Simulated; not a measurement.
# Mo2Si2Tb2, r2SCAN: a self-consistent calculation at fixed positions

Program: an electronic-structure code (development build), plane waves with its own PAW datasets. The cell is a known structure type with other elements put in, at an estimated volume. It was generated, and needn't be a real material.

## Input

Lengths are in Å, energies in eV and positions fractional. Keys for the starting density, mixing and convergence are left out.

```yaml
crystal:
  lattice:
    - [4.060499, 0.0, 0.0]
    - [0.0, 4.060499, 0.0]
    - [0.0, 0.0, 7.642296]
  atoms:
    - { symbol: Mo, position: [0.75, 0.25, 0.0] }
    - { symbol: Mo, position: [0.25, 0.75, 0.0] }
    - { symbol: Si, position: [0.25, 0.25, 0.2324] }
    - { symbol: Si, position: [0.75, 0.75, 0.7676] }
    - { symbol: Tb, position: [0.25, 0.25, 0.6519] }
    - { symbol: Tb, position: [0.75, 0.75, 0.3481] }
kpoints:
  mp_grid: { grid: [5, 5, 3], shift: [0.5, 0.5, 0.5] }
magnetization:
  spin_polarized: false
scf:
  occupations: { method: fermi_dirac }
  lower_state_search: standard
hamiltonian:
  pseudopotentials: { kind: paw }
  xc: r2scan
basis:
  ecutwfc: 500
```

## Result

- Free energy: -31118.5248 eV per cell, -5186.4208 eV per atom (its zero depends on the PAW datasets)
- Energy extrapolated to zero smearing: -31118.3318 eV per cell
- Valence electrons: 74
- k-points at the start of the run: 38 (the crystal's symmetry wasn't imposed)
- Spin: not polarised

Electrons near each atom are the smooth valence density's integral over a sphere (radii in Å: Mo 1.40, Si 1.40, Tb 1.40). The spheres may overlap, only waves up to 11 Å⁻¹ are summed, and the values aren't ionic charges.

| Atom | Electrons |
|---|---|
| Mo 1 | 12.56 |
| Mo 2 | 12.56 |
| Si 3 | 3.49 |
| Si 4 | 3.49 |
| Tb 5 | 16.80 |
| Tb 6 | 16.80 |

Long-wave Fourier components of the smooth valence density, as its integral over the cell times exp(-iG·r), in electrons:

| h k l | d, Å | Re | Im |
|---|---|---|---|
| 0 0 1 | 7.642 | 6.09 | 0.00 |
| 0 0 2 | 3.821 | 6.18 | 0.00 |
| 0 1 1 | 3.586 | 18.0 | 0.00 |
| 0 1 -1 | 3.586 | -18.0 | 0.00 |
| 1 0 1 | 3.586 | 18.0 | 0.00 |
| 1 0 -1 | 3.586 | -18.0 | 0.00 |
| 1 1 0 | 2.871 | -9.63 | 0.00 |
| 1 -1 0 | 2.871 | 9.63 | 0.00 |
| 0 1 2 | 2.783 | -20.8 | 0.00 |
| 0 1 -2 | 2.783 | 20.8 | 0.00 |
| 1 0 2 | 2.783 | -20.8 | 0.00 |
| 1 0 -2 | 2.783 | 20.8 | 0.00 |
| 1 1 1 | 2.688 | 25.6 | 0.00 |
| 1 1 -1 | 2.688 | 25.6 | 0.00 |

This state isn't known to be the ground state.
